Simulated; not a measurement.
# MgC, B3LYP: a self-consistent calculation at fixed positions

Program: an electronic-structure code (development build), plane waves with its own PAW datasets. The cell is a known structure type with other elements put in, then strained and with its atoms displaced. It was generated, and needn't be a real material.

## Input

Lengths are in Å, energies in eV and positions fractional. Keys for the starting density, mixing and convergence are left out.

```yaml
crystal:
  lattice:
    - [3.492364, 0.047136, 0.017394]
    - [0.047136, 3.467521, -0.00721]
    - [0.017394, -0.00721, 3.46238]
  atoms:
    - { symbol: Mg, position: [0.981896, 0.039062, 0.997709] }
    - { symbol: C, position: [0.51966, 0.508538, 0.508104] }
kpoints:
  mp_grid: { grid: [3, 3, 3], shift: [0, 0, 0] }
magnetization:
  spin_polarized: false
scf:
  occupations: { method: cold, width: 0.1 }
hamiltonian:
  pseudopotentials: { kind: paw }
  xc: b3lyp
basis:
  ecutwfc: 420
```

## Result

The hybrid ran on the mesh above. Its free energy and density were then corrected to a 5×5×5 mesh, by adding the change that a BLYP run showed between the two meshes.

- Free energy: -2174.7229 eV per cell, -1087.3614 eV per atom (its zero depends on the PAW datasets)
- Valence electrons: 14
- k-points at the start of the run: 14
- Spin: not polarised

Electrons near each atom are the smooth valence density's integral over a sphere (radii in Å: Mg 1.40, C 1.06). The spheres may overlap, only waves up to 11 Å⁻¹ are summed, and the values aren't ionic charges.

| Atom | Electrons |
|---|---|
| Mg 1 | 8.54 |
| C 2 | 3.07 |

Long-wave Fourier components of the smooth valence density, as its integral over the cell times exp(-iG·r), in electrons:

| h k l | d, Å | Re | Im |
|---|---|---|---|
| 1 0 0 | 3.491 | 4.77 | 1.19 |
| 0 1 0 | 3.466 | 4.54 | -1.68 |
| 0 0 1 | 3.462 | 4.76 | 0.25 |
| 1 1 0 | 2.494 | 8.05 | -1.14 |
| 1 0 1 | 2.471 | 7.98 | 0.56 |
| 0 1 -1 | 2.455 | 7.82 | -1.66 |
| 1 0 -1 | 2.446 | 7.96 | 0.53 |
| 0 1 1 | 2.444 | 7.83 | -1.64 |
| 1 -1 0 | 2.427 | 7.51 | 2.16 |
| 1 1 1 | 2.027 | 4.80 | -0.45 |
| 1 1 -1 | 2.020 | 4.76 | -0.72 |
| 1 -1 1 | 1.997 | 4.43 | 2.23 |
| 1 -1 -1 | 1.978 | 4.48 | 1.96 |
| 2 0 0 | 1.746 | 5.77 | 1.03 |

This state isn't known to be the ground state.
